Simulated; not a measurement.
# LaS2Rb, a composed functional: a self-consistent calculation at fixed positions

Program: an electronic-structure code (development build), plane waves with its own PAW datasets. The cell is strained, with displaced atoms. It was generated, and needn't be a real material.

## Input

Lengths are in Å, energies in eV and positions fractional. Keys for the starting density, mixing and convergence are left out.

```yaml
crystal:
  lattice:
    - [4.212136, 0.011394, -0.014145]
    - [-2.096201, 3.615577, 0.007601]
    - [-2.127945, 1.20248, 7.476732]
  atoms:
    - { symbol: La, position: [0.469201, 0.46196, 0.47896] }
    - { symbol: S, position: [0.206852, 0.843294, 0.665846] }
    - { symbol: S, position: [0.711991, 0.255207, 0.292061] }
    - { symbol: Rb, position: [0.998115, 0.992239, 0.023356] }
kpoints:
  mp_grid: { grid: [5, 5, 3], shift: [0.0, 0.5, 0.5] }
magnetization:
  spin_polarized: false
scf:
  occupations: { method: gaussian, width: 0.2599 }
  lower_state_search: "off"
hamiltonian:
  pseudopotentials: { kind: paw }
  xc:
    exchange: { pbe: { weight: 1.0, kappa: 0.516, mu: 0.1476 } }
    correlation: { pbe: { weight: 1.0, beta: 0.0369 } }
basis:
  ecutwfc: 420
```

## Result

- Free energy: -11206.9516 eV per cell, -2801.7379 eV per atom (its zero depends on the PAW datasets)
- Energy extrapolated to zero smearing: -11206.9516 eV per cell
- Valence electrons: 32
- k-points at the start of the run: 38
- Spin: not polarised

Electrons near each atom are the smooth valence density's integral over a sphere (radii in Å: La 1.40, S 1.32, Rb 1.40). The spheres may overlap, only waves up to 11 Å⁻¹ are summed, and the values aren't ionic charges.

| Atom | Electrons |
|---|---|
| La 1 | 8.41 |
| S 2 | 5.44 |
| S 3 | 5.48 |
| Rb 4 | 7.49 |

Long-wave Fourier components of the smooth valence density, as its integral over the cell times exp(-iG·r), in electrons:

| h k l | d, Å | Re | Im |
|---|---|---|---|
| 0 0 1 | 7.469 | -5.55 | -2.84 |
| 0 0 2 | 3.735 | 5.37 | -1.42 |
| 1 0 0 | 3.599 | 0.05 | -0.90 |
| 1 -1 -1 | 3.589 | 0.61 | 1.81 |
| 0 1 0 | 3.575 | 1.87 | -1.63 |
| 1 0 -1 | 3.476 | 3.68 | 0.32 |
| 1 -1 0 | 3.449 | 4.51 | -3.89 |
| 0 1 1 | 3.446 | 2.99 | 2.55 |
| 1 -1 -2 | 3.056 | 12.8 | 1.28 |
| 1 0 1 | 3.050 | 13.0 | 2.75 |
| 0 1 -1 | 3.041 | 12.2 | -0.63 |
| 1 0 -2 | 2.838 | 3.44 | 1.36 |
| 0 1 2 | 2.817 | 2.90 | -2.81 |
| 1 -1 1 | 2.814 | 2.43 | 1.00 |

This state isn't known to be the ground state.
